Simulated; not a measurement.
# Ba2Si12, r2SCAN: a self-consistent calculation at fixed positions

Program: an electronic-structure code (development build), plane waves with its own PAW datasets. The cell is disordered. It was generated, and needn't be a real material.

## Input

Lengths are in Å, energies in eV and positions fractional. Keys for the starting density, mixing and convergence are left out.

```yaml
crystal:
  lattice:
    - [7.57212, 0.275135, 0.735602]
    - [-0.130954, 6.151225, 0.127084]
    - [-1.330342, -0.10514, 5.95472]
  atoms:
    - { symbol: Ba, position: [0.735257, 0.86078, 0.084007] }
    - { symbol: Ba, position: [0.897564, 0.435493, 0.643786] }
    - { symbol: Si, position: [0.990432, 0.449753, 0.158302] }
    - { symbol: Si, position: [0.224836, 0.789819, 0.52057] }
    - { symbol: Si, position: [0.204334, 0.174426, 0.932602] }
    - { symbol: Si, position: [0.674323, 0.00824, 0.563907] }
    - { symbol: Si, position: [0.177927, 0.147188, 0.334282] }
    - { symbol: Si, position: [0.529483, 0.666806, 0.651605] }
    - { symbol: Si, position: [0.147708, 0.815117, 0.086271] }
    - { symbol: Si, position: [0.435241, 0.263101, 0.647159] }
    - { symbol: Si, position: [0.986524, 0.936616, 0.717745] }
    - { symbol: Si, position: [0.311075, 0.502763, 0.272521] }
    - { symbol: Si, position: [0.284678, 0.550381, 0.852155] }
    - { symbol: Si, position: [0.587246, 0.28934, 0.276481] }
kpoints:
  mp_grid: { grid: [3, 3, 3], shift: [0.5, 0.0, 0.5] }
magnetization:
  spin_polarized: false
scf:
  occupations: { method: fermi_dirac }
  lower_state_search: "off"
hamiltonian:
  pseudopotentials: { kind: paw }
  xc: r2scan
basis:
  ecutwfc: 500
```

## Result

- Free energy: -19591.9768 eV per cell, -1399.4269 eV per atom (its zero depends on the PAW datasets)
- Energy extrapolated to zero smearing: -19591.8708 eV per cell
- Valence electrons: 68
- k-points at the start of the run: 14
- Spin: not polarised

Electrons near each atom are the smooth valence density's integral over a sphere (radii in Å: Ba 1.40, Si 1.40). The spheres may overlap, only waves up to 11 Å⁻¹ are summed, and the values aren't ionic charges.

| Atom | Electrons |
|---|---|
| Ba 1 | 7.45 |
| Ba 2 | 7.53 |
| Si 3 | 3.30 |
| Si 4 | 3.51 |
| Si 5 | 3.43 |
| Si 6 | 3.44 |
| Si 7 | 3.45 |
| Si 8 | 3.39 |
| Si 9 | 3.57 |
| Si 10 | 3.30 |
| Si 11 | 3.43 |
| Si 12 | 3.60 |
| Si 13 | 3.55 |
| Si 14 | 3.18 |

Long-wave Fourier components of the smooth valence density, as its integral over the cell times exp(-iG·r), in electrons:

| h k l | d, Å | Re | Im |
|---|---|---|---|
| 1 0 0 | 7.553 | 4.76 | -0.69 |
| 0 1 0 | 6.153 | -2.40 | 1.12 |
| 0 0 1 | 6.056 | -1.72 | 2.55 |
| 1 0 -1 | 5.038 | 3.37 | -1.93 |
| 1 1 0 | 4.813 | -3.51 | 3.13 |
| 1 -1 0 | 4.729 | 0.90 | 2.97 |
| 1 0 1 | 4.464 | 0.96 | 1.31 |
| 0 1 1 | 4.337 | 3.38 | 1.89 |
| 0 1 -1 | 4.295 | 2.97 | 6.89 |
| 1 1 -1 | 3.905 | -7.41 | 2.70 |
| 1 -1 -1 | 3.890 | 5.26 | 4.97 |
| 2 0 0 | 3.777 | -4.79 | -0.80 |
| 1 1 1 | 3.644 | 0.49 | 4.52 |
| 1 -1 1 | 3.583 | 6.10 | 1.11 |

This state isn't known to be the ground state.
